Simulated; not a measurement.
# TlLa3, a composed functional: a self-consistent calculation at fixed positions

Program: an electronic-structure code (development build), plane waves with its own PAW datasets. The cell is a known structure type with other elements put in, at an estimated volume. It was generated, and needn't be a real material.

## Input

Lengths are in Å, energies in eV and positions fractional. Keys for the starting density, mixing and convergence are left out.

```yaml
crystal:
  lattice:
    - [5.186637, 0.0, 0.0]
    - [0.0, 5.186637, 0.0]
    - [0.0, 0.0, 5.186637]
  atoms:
    - { symbol: Tl, position: [0.0, 0.0, 0.0] }
    - { symbol: La, position: [0.0, 0.5, 0.5] }
    - { symbol: La, position: [0.5, 0.0, 0.5] }
    - { symbol: La, position: [0.5, 0.5, 0.0] }
kpoints:
  mp_grid: { grid: [4, 4, 4], shift: [0.5, 0.5, 0.5] }
magnetization:
  spin_polarized: false
scf:
  occupations: { method: fermi_dirac }
  lower_state_search: "off"
hamiltonian:
  pseudopotentials: { kind: paw }
  xc: { exchange: { pbe: 0.14, rpbe: 0.86 }, correlation: lda }
basis:
  ecutwfc: 420
```

## Result

- Free energy: -30523.4433 eV per cell, -7630.8608 eV per atom (its zero depends on the PAW datasets)
- Energy extrapolated to zero smearing: -30523.3491 eV per cell
- Valence electrons: 46
- k-points at the start of the run: 4
- Spin: not polarised

Electrons near each atom are the smooth valence density's integral over a sphere (radii in Å: Tl 1.40, La 1.40). The spheres may overlap, only waves up to 11 Å⁻¹ are summed, and the values aren't ionic charges.

| Atom | Electrons |
|---|---|
| Tl 1 | 11.37 |
| La 2 | 8.30 |
| La 3 | 8.30 |
| La 4 | 8.30 |

Long-wave Fourier components of the smooth valence density, as its integral over the cell times exp(-iG·r), in electrons:

| h k l | d, Å | Re | Im |
|---|---|---|---|
| 0 0 1 | 5.187 | 2.83 | 0.00 |
| 0 1 0 | 5.187 | 2.83 | 0.00 |
| 1 0 0 | 5.187 | 2.83 | 0.00 |
| 0 1 1 | 3.667 | 3.14 | 0.00 |
| 0 1 -1 | 3.667 | 3.14 | 0.00 |
| 1 0 1 | 3.667 | 3.14 | 0.00 |
| 1 0 -1 | 3.667 | 3.14 | 0.00 |
| 1 1 0 | 3.667 | 3.14 | 0.00 |
| 1 -1 0 | 3.667 | 3.14 | 0.00 |
| 1 1 1 | 2.994 | 18.8 | 0.00 |
| 1 1 -1 | 2.994 | 18.8 | 0.00 |
| 1 -1 1 | 2.994 | 18.8 | 0.00 |
| 1 -1 -1 | 2.994 | 18.8 | 0.00 |
| 0 0 2 | 2.593 | 14.8 | 0.00 |

This state isn't known to be the ground state.
